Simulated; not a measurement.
# Ta2P2, revPBE: a self-consistent calculation at fixed positions

Program: an electronic-structure code (development build), plane waves with its own PAW datasets. The cell matches entry 9008974 of the Crystallography Open Database, at 1.004 times its volume per atom.

## Input

Lengths are in Å, energies in eV and positions fractional. Keys for the starting density, mixing and convergence are left out.

```yaml
crystal:
  lattice:
    - [0.0, 3.334609, 0.0]
    - [3.334609, 0.0, 0.0]
    - [1.667304, 1.667304, -5.702882]
  atoms:
    - { symbol: Ta, position: [0.0, 0.0, 0.0] }
    - { symbol: Ta, position: [0.75, 0.25, 0.5] }
    - { symbol: P, position: [0.5, 0.5, 0.0] }
    - { symbol: P, position: [0.25, 0.75, 0.5] }
kpoints:
  mp_grid: { grid: [6, 6, 3], shift: [0.5, 0.5, 0.0] }
magnetization:
  spin_polarized: false
scf:
  occupations: { method: fermi_dirac }
  lower_state_search: "off"
hamiltonian:
  pseudopotentials: { kind: paw }
  xc: revpbe
basis:
  ecutwfc: 420
```

## Result

- Free energy: -21398.4946 eV per cell, -5349.6237 eV per atom (its zero depends on the PAW datasets)
- Energy extrapolated to zero smearing: -21398.4455 eV per cell
- Valence electrons: 36
- k-points at the start of the run: 33
- Spin: not polarised

Electrons near each atom are the smooth valence density's integral over a sphere (radii in Å: Ta 1.40, P 1.39). The spheres may overlap, only waves up to 11 Å⁻¹ are summed, and the values aren't ionic charges.

| Atom | Electrons |
|---|---|
| Ta 1 | 11.55 |
| Ta 2 | 11.55 |
| P 3 | 5.23 |
| P 4 | 5.23 |

Long-wave Fourier components of the smooth valence density, as its integral over the cell times exp(-iG·r), in electrons:

| h k l | d, Å | Re | Im |
|---|---|---|---|
| 0 1 0 | 3.201 | 5.04 | -5.04 |
| 0 1 1 | 3.201 | 5.04 | 5.04 |
| 1 0 0 | 3.201 | 5.04 | 5.04 |
| 1 0 1 | 3.201 | 5.04 | -5.04 |
| 0 0 2 | 2.851 | 15.6 | 0.00 |
| 0 1 2 | 2.507 | 4.03 | -4.03 |
| 0 1 -1 | 2.507 | 4.03 | 4.03 |
| 1 0 2 | 2.507 | 4.03 | 4.03 |
| 1 0 -1 | 2.507 | 4.03 | -4.03 |
| 1 1 0 | 2.179 | 9.21 | 0.00 |
| 1 1 2 | 2.179 | 9.21 | 0.00 |
| 1 -1 1 | 2.179 | 9.21 | 0.00 |
| 1 -1 -1 | 2.179 | 9.21 | 0.00 |
| 0 1 -2 | 1.883 | 2.81 | -2.81 |

This state isn't known to be the ground state.
